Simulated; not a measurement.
# Tl4La4, a composed functional: a self-consistent calculation at fixed positions

Program: an electronic-structure code (development build), plane waves with its own PAW datasets. The cell is a known structure type with other elements put in, at an estimated volume. It was generated, and needn't be a real material.

## Input

Lengths are in Å, energies in eV and positions fractional. Keys for the starting density, mixing and convergence are left out.

```yaml
crystal:
  lattice:
    - [4.943236, 0.0, 0.0]
    - [2.471618, -7.463104, 0.0]
    - [0.0, 0.0, -7.313473]
  atoms:
    - { symbol: Tl, position: [0.40206, 0.19588, 0.44428] }
    - { symbol: Tl, position: [0.59794, 0.80412, 0.94428] }
    - { symbol: Tl, position: [0.59794, 0.80412, 0.55572] }
    - { symbol: Tl, position: [0.40206, 0.19588, 0.05572] }
    - { symbol: La, position: [0.04827, 0.90346, 0.25] }
    - { symbol: La, position: [0.95173, 0.09654, 0.75] }
    - { symbol: La, position: [0.22565, 0.5487, 0.75] }
    - { symbol: La, position: [0.77435, 0.4513, 0.25] }
kpoints:
  mp_grid: { grid: [2, 2, 2], shift: [0, 0, 0] }
magnetization:
  spin_polarized: false
scf:
  occupations: { method: fermi_dirac }
hamiltonian:
  pseudopotentials: { kind: paw }
  xc: { preset: r2scan0, exx: 0.126 }
basis:
  ecutwfc: 500
```

## Result

The hybrid ran on the mesh above. Its free energy and density were then corrected to a 4×3×3 mesh, by adding the change that an r2SCAN run showed between the two meshes.

- Free energy: -70891.8483 eV per cell, -8861.4810 eV per atom (its zero depends on the PAW datasets)
- Valence electrons: 96
- k-points at the start of the run: 6
- Spin: not polarised

Electrons near each atom are the smooth valence density's integral over a sphere (radii in Å: Tl 1.40, La 1.40). The spheres may overlap, only waves up to 11 Å⁻¹ are summed, and the values aren't ionic charges.

| Atom | Electrons |
|---|---|
| Tl 1 | 11.46 |
| Tl 2 | 11.46 |
| Tl 3 | 11.46 |
| Tl 4 | 11.46 |
| La 5 | 8.09 |
| La 6 | 8.09 |
| La 7 | 8.06 |
| La 8 | 8.06 |

Long-wave Fourier components of the smooth valence density, as its integral over the cell times exp(-iG·r), in electrons:

| h k l | d, Å | Re | Im |
|---|---|---|---|
| 0 1 0 | 7.463 | 13.2 | 0.00 |
| 0 1 1 | 5.223 | -9.53 | 0.00 |
| 0 1 -1 | 5.223 | 9.53 | 0.00 |
| 1 0 0 | 4.693 | -17.1 | 0.00 |
| 1 1 0 | 4.693 | -17.1 | 0.00 |
| 1 0 1 | 3.950 | 0.96 | 0.00 |
| 1 0 -1 | 3.950 | -0.96 | 0.00 |
| 1 1 1 | 3.950 | -0.96 | 0.00 |
| 1 1 -1 | 3.950 | 0.96 | 0.00 |
| 0 2 0 | 3.732 | -14.3 | 0.00 |
| 0 0 2 | 3.657 | 5.07 | 0.00 |
| 1 2 0 | 3.507 | 10.6 | 0.00 |
| 1 -1 0 | 3.507 | 10.6 | 0.00 |
| 0 2 1 | 3.324 | 7.34 | 0.00 |

This state isn't known to be the ground state.
